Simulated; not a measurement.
# Rh3F9, PBEsol: a self-consistent calculation at fixed positions

Program: an electronic-structure code (development build), plane waves with its own PAW datasets. The cell is strained, with displaced atoms. It was generated, and needn't be a real material.

## Input

Lengths are in Å, energies in eV and positions fractional. Keys for the starting density, mixing and convergence are left out.

```yaml
crystal:
  lattice:
    - [2.56911, 4.193147, -0.000701]
    - [-2.50203, 4.154418, 0.094759]
    - [-0.133215, 0.075781, 6.653525]
  atoms:
    - { symbol: Rh, position: [0.993289, 0.001253, 0.028022] }
    - { symbol: Rh, position: [0.3622, 0.36084, 0.629357] }
    - { symbol: Rh, position: [0.662342, 0.711581, 0.325173] }
    - { symbol: F, position: [0.656887, 0.011886, 0.505683] }
    - { symbol: F, position: [0.334951, 0.654306, 0.505455] }
    - { symbol: F, position: [0.019728, 0.31548, 0.494975] }
    - { symbol: F, position: [0.177693, 0.64334, 0.170664] }
    - { symbol: F, position: [0.242035, 0.125977, 0.178691] }
    - { symbol: F, position: [0.616871, 0.217423, 0.165424] }
    - { symbol: F, position: [0.815942, 0.319433, 0.817088] }
    - { symbol: F, position: [0.296052, 0.833702, 0.814625] }
    - { symbol: F, position: [0.856034, 0.813808, 0.811425] }
kpoints:
  mp_grid: { grid: [4, 4, 3], shift: [0.0, 0.5, 0.5] }
magnetization:
  spin_polarized: false
scf:
  occupations: { method: fermi_dirac }
  lower_state_search: "off"
hamiltonian:
  pseudopotentials: { kind: paw }
  xc: pbesol
basis:
  ecutwfc: 420
```

## Result

- Free energy: -26203.2214 eV per cell, -2183.6018 eV per atom (its zero depends on the PAW datasets)
- Energy extrapolated to zero smearing: -26203.0571 eV per cell
- Valence electrons: 114
- k-points at the start of the run: 24
- Spin: not polarised

Electrons near each atom are the smooth valence density's integral over a sphere (radii in Å: Rh 1.40, F 0.96). The spheres may overlap, only waves up to 11 Å⁻¹ are summed, and the values aren't ionic charges.

| Atom | Electrons |
|---|---|
| Rh 1 | 17.25 |
| Rh 2 | 17.36 |
| Rh 3 | 15.92 |
| F 4 | 6.75 |
| F 5 | 7.04 |
| F 6 | 6.63 |
| F 7 | 6.75 |
| F 8 | 6.68 |
| F 9 | 6.67 |
| F 10 | 6.66 |
| F 11 | 6.65 |
| F 12 | 6.63 |

Long-wave Fourier components of the smooth valence density, as the integral over the cell of the density times exp(-iG·r), in electrons:

| h k l | d, Å | Re | Im |
|---|---|---|---|
| 0 0 1 | 6.649 | -4.92 | -4.03 |
| 1 0 0 | 4.363 | 0.35 | -2.01 |
| 0 1 0 | 4.301 | 6.40 | 1.44 |
| 1 1 0 | 4.173 | 8.43 | 6.94 |
| 0 1 1 | 3.688 | 27.2 | -2.62 |
| 1 0 -1 | 3.685 | 16.0 | -1.16 |
| 1 0 1 | 3.612 | 26.1 | 4.37 |
| 1 1 1 | 3.572 | 11.9 | 5.02 |
| 0 1 -1 | 3.539 | 12.5 | 5.18 |
| 1 1 -1 | 3.498 | 27.5 | -9.96 |
| 0 0 2 | 3.324 | -0.94 | -8.03 |
| 0 1 2 | 2.689 | -13.4 | -5.72 |
| 1 0 -2 | 2.672 | 30.7 | -6.72 |
| 1 1 2 | 2.630 | 32.0 | -1.74 |

This state isn't known to be the ground state.
